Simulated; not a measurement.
# FeSe2, r2SCAN with spin-orbit coupling: a self-consistent calculation at fixed positions

Program: an electronic-structure code (development build), plane waves with its own PAW datasets. The cell is a known structure type with other elements put in, then strained and with its atoms displaced. It was generated, and needn't be a real material.

## Input

Lengths are in Å, energies in eV and positions fractional. Keys for the starting density, mixing and convergence are left out.

```yaml
crystal:
  lattice:
    - [3.540336, -0.041169, 0.031637]
    - [-1.805821, 3.068231, 0.007374]
    - [0.051867, 0.043905, 5.769389]
  atoms:
    - { symbol: Fe, position: [0.00023, 0.984406, 0.004663] }
    - { symbol: Se, position: [0.315911, 0.647375, 0.246108] }
    - { symbol: Se, position: [0.66842, 0.335004, 0.760305] }
kpoints:
  mp_grid: { grid: [6, 6, 3], shift: [0.0, 0.5, 0.5] }
magnetization:
  noncollinear: true
  spin_orbit: true
scf:
  occupations: { method: fermi_dirac }
hamiltonian:
  pseudopotentials: { kind: paw_fr }
  xc: r2scan
basis:
  ecutwfc: 500
```

## Result

- Free energy: -15434.3179 eV per cell, -5144.7726 eV per atom (its zero depends on the PAW datasets)
- Energy extrapolated to zero smearing: -15434.2449 eV per cell
- Valence electrons: 48
- k-points at the start of the run: 54
- Spin: spinor wavefunctions, with every site's spin moment under 0.01 μB

Electrons near each atom are the smooth valence density's integral over a sphere (radii in Å: Fe 1.40, Se 1.40). The spheres may overlap, only waves up to 11 Å⁻¹ are summed, and the values aren't ionic charges.

| Atom | Electrons |
|---|---|
| Fe 1 | 15.74 |
| Se 2 | 14.94 |
| Se 3 | 14.93 |

Long-wave Fourier components of the smooth valence density, as its integral over the cell times exp(-iG·r), in electrons:

| h k l | d, Å | Re | Im |
|---|---|---|---|
| 0 0 1 | 5.768 | 15.6 | -0.45 |
| 1 -1 0 | 3.092 | 0.62 | -1.10 |
| 0 1 0 | 3.047 | -0.69 | 0.46 |
| 1 0 0 | 3.030 | 1.75 | -0.50 |
| 0 0 2 | 2.884 | -9.85 | 0.19 |
| 1 -1 1 | 2.734 | 27.9 | -1.85 |
| 1 -1 -1 | 2.716 | -7.34 | -1.02 |
| 0 1 1 | 2.712 | 27.0 | 1.31 |
| 1 0 1 | 2.708 | -7.77 | -0.88 |
| 0 1 -1 | 2.677 | -6.57 | 0.06 |
| 1 0 -1 | 2.657 | 27.9 | 1.50 |
| 1 -1 2 | 2.118 | 18.1 | -1.82 |
| 1 0 2 | 2.114 | 14.8 | -0.48 |
| 0 1 2 | 2.111 | 19.0 | 0.50 |

A later search on this cell and these settings reached a state 232 meV per atom lower, so the state above isn't the ground state.
